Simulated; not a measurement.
# F6KNa2Bi, a composed functional: a self-consistent calculation at fixed positions

Program: an electronic-structure code (development build), plane waves with its own PAW datasets. The cell is a known structure type with other elements put in, at an estimated volume. It was generated, and needn't be a real material.

## Input

Lengths are in Å, energies in eV and positions fractional. Keys for the starting density, mixing and convergence are left out.

```yaml
crystal:
  lattice:
    - [0.0, 4.400268, 4.400268]
    - [4.400268, 0.0, 4.400268]
    - [4.400268, 4.400268, 0.0]
  atoms:
    - { symbol: F, position: [0.765, 0.235, 0.235] }
    - { symbol: F, position: [0.235, 0.765, 0.235] }
    - { symbol: F, position: [0.235, 0.765, 0.765] }
    - { symbol: F, position: [0.765, 0.235, 0.765] }
    - { symbol: F, position: [0.235, 0.235, 0.765] }
    - { symbol: F, position: [0.765, 0.765, 0.235] }
    - { symbol: K, position: [0.5, 0.5, 0.5] }
    - { symbol: Na, position: [0.25, 0.25, 0.25] }
    - { symbol: Na, position: [0.75, 0.75, 0.75] }
    - { symbol: Bi, position: [0.0, 0.0, 0.0] }
kpoints:
  mp_grid: { grid: [2, 2, 2], shift: [0, 0, 0] }
magnetization:
  spin_polarized: false
scf:
  occupations: { method: fermi_dirac }
hamiltonian:
  pseudopotentials: { kind: paw }
  xc: { preset: r2scan0, exx: 0.052 }
basis:
  ecutwfc: 500
```

## Result

The hybrid ran on the mesh above. Its free energy and density were then corrected to a 4×4×4 mesh, by adding the change that an r2SCAN run showed between the two meshes.

- Free energy: -21794.2698 eV per cell, -2179.4270 eV per atom (its zero depends on the PAW datasets)
- Valence electrons: 84
- k-points at the start of the run: 3
- Spin: not polarised

Electrons near each atom are the smooth valence density's integral over a sphere (radii in Å: F 0.96, K 1.40, Na 1.40, Bi 1.40). The spheres may overlap, only waves up to 11 Å⁻¹ are summed, and the values aren't ionic charges.

| Atom | Electrons |
|---|---|
| F 1 | 6.79 |
| F 2 | 6.79 |
| F 3 | 6.79 |
| F 4 | 6.79 |
| F 5 | 6.79 |
| F 6 | 6.79 |
| K 7 | 8.11 |
| Na 8 | 8.03 |
| Na 9 | 8.03 |
| Bi 10 | 13.24 |

Long-wave Fourier components of the smooth valence density, as its integral over the cell times exp(-iG·r), in electrons:

| h k l | d, Å | Re | Im |
|---|---|---|---|
| 0 0 1 | 5.081 | 7.97 | 0.00 |
| 0 1 0 | 5.081 | 7.97 | 0.00 |
| 1 0 0 | 5.081 | 7.97 | 0.00 |
| 1 1 1 | 5.081 | 7.97 | 0.00 |
| 0 1 1 | 4.400 | 15.5 | 0.00 |
| 1 0 1 | 4.400 | 15.5 | 0.00 |
| 1 1 0 | 4.400 | 15.5 | 0.00 |
| 0 1 -1 | 3.111 | 15.9 | 0.00 |
| 1 0 -1 | 3.111 | 15.9 | 0.00 |
| 1 1 2 | 3.111 | 15.9 | 0.00 |
| 1 2 1 | 3.111 | 15.9 | 0.00 |
| 1 -1 0 | 3.111 | 15.9 | 0.00 |
| 2 1 1 | 3.111 | 15.9 | 0.00 |
| 0 1 2 | 2.654 | 1.47 | 0.00 |

This state isn't known to be the ground state.
